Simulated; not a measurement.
# ErBe2, a composed functional: a self-consistent calculation at fixed positions

Program: an electronic-structure code (development build), plane waves with its own PAW datasets. The cell is a known structure type with other elements put in, at an estimated volume. It was generated, and needn't be a real material.

## Input

Lengths are in Å, energies in eV and positions fractional. Keys for the starting density, mixing and convergence are left out.

```yaml
crystal:
  lattice:
    - [0.0, 3.191571, 0.0]
    - [3.191571, 0.0, 0.0]
    - [1.595785, 1.595785, -3.984678]
  atoms:
    - { symbol: Er, position: [0.0, 0.0, 0.0] }
    - { symbol: Be, position: [0.333, 0.333, 0.334] }
    - { symbol: Be, position: [0.667, 0.667, 0.666] }
kpoints:
  mp_grid: { grid: [6, 6, 5], shift: [0.0, 0.0, 0.0] }
magnetization:
  spin_polarized: false
scf:
  occupations: { method: fermi_dirac }
  lower_state_search: standard
hamiltonian:
  pseudopotentials: { kind: paw }
  xc: { exchange: r2scan, correlation: pbe }
basis:
  ecutwfc: 500
```

## Result

- Free energy: -12279.3735 eV per cell, -4093.1245 eV per atom (its zero depends on the PAW datasets)
- Energy extrapolated to zero smearing: -12279.1992 eV per cell
- Valence electrons: 26
- k-points at the start of the run: 92 (the crystal's symmetry wasn't imposed)
- Spin: not polarised

Electrons near each atom are the smooth valence density's integral over a sphere (radii in Å: Er 1.40, Be 1.31). The spheres may overlap, only waves up to 11 Å⁻¹ are summed, and the values aren't ionic charges.

| Atom | Electrons |
|---|---|
| Er 1 | 20.38 |
| Be 2 | 1.89 |
| Be 3 | 1.89 |

Long-wave Fourier components of the smooth valence density, as its integral over the cell times exp(-iG·r), in electrons:

| h k l | d, Å | Re | Im |
|---|---|---|---|
| 0 0 1 | 3.985 | 16.0 | 0.00 |
| 0 1 0 | 2.963 | 13.8 | 0.00 |
| 1 0 0 | 2.963 | 13.8 | 0.00 |
| 0 1 1 | 2.963 | 13.8 | 0.00 |
| 1 0 1 | 2.963 | 13.8 | 0.00 |
| 1 -1 0 | 2.257 | 11.8 | 0.00 |
| 1 1 1 | 2.257 | 11.8 | 0.00 |
| 0 1 -1 | 2.042 | 10.5 | 0.00 |
| 1 0 -1 | 2.042 | 10.5 | 0.00 |
| 0 1 2 | 2.042 | 10.5 | 0.00 |
| 1 0 2 | 2.042 | 10.5 | 0.00 |
| 0 0 2 | 1.992 | 10.3 | 0.00 |
| 1 1 0 | 1.964 | 10.2 | 0.00 |
| 1 -1 1 | 1.964 | 10.2 | 0.00 |

This state isn't known to be the ground state.
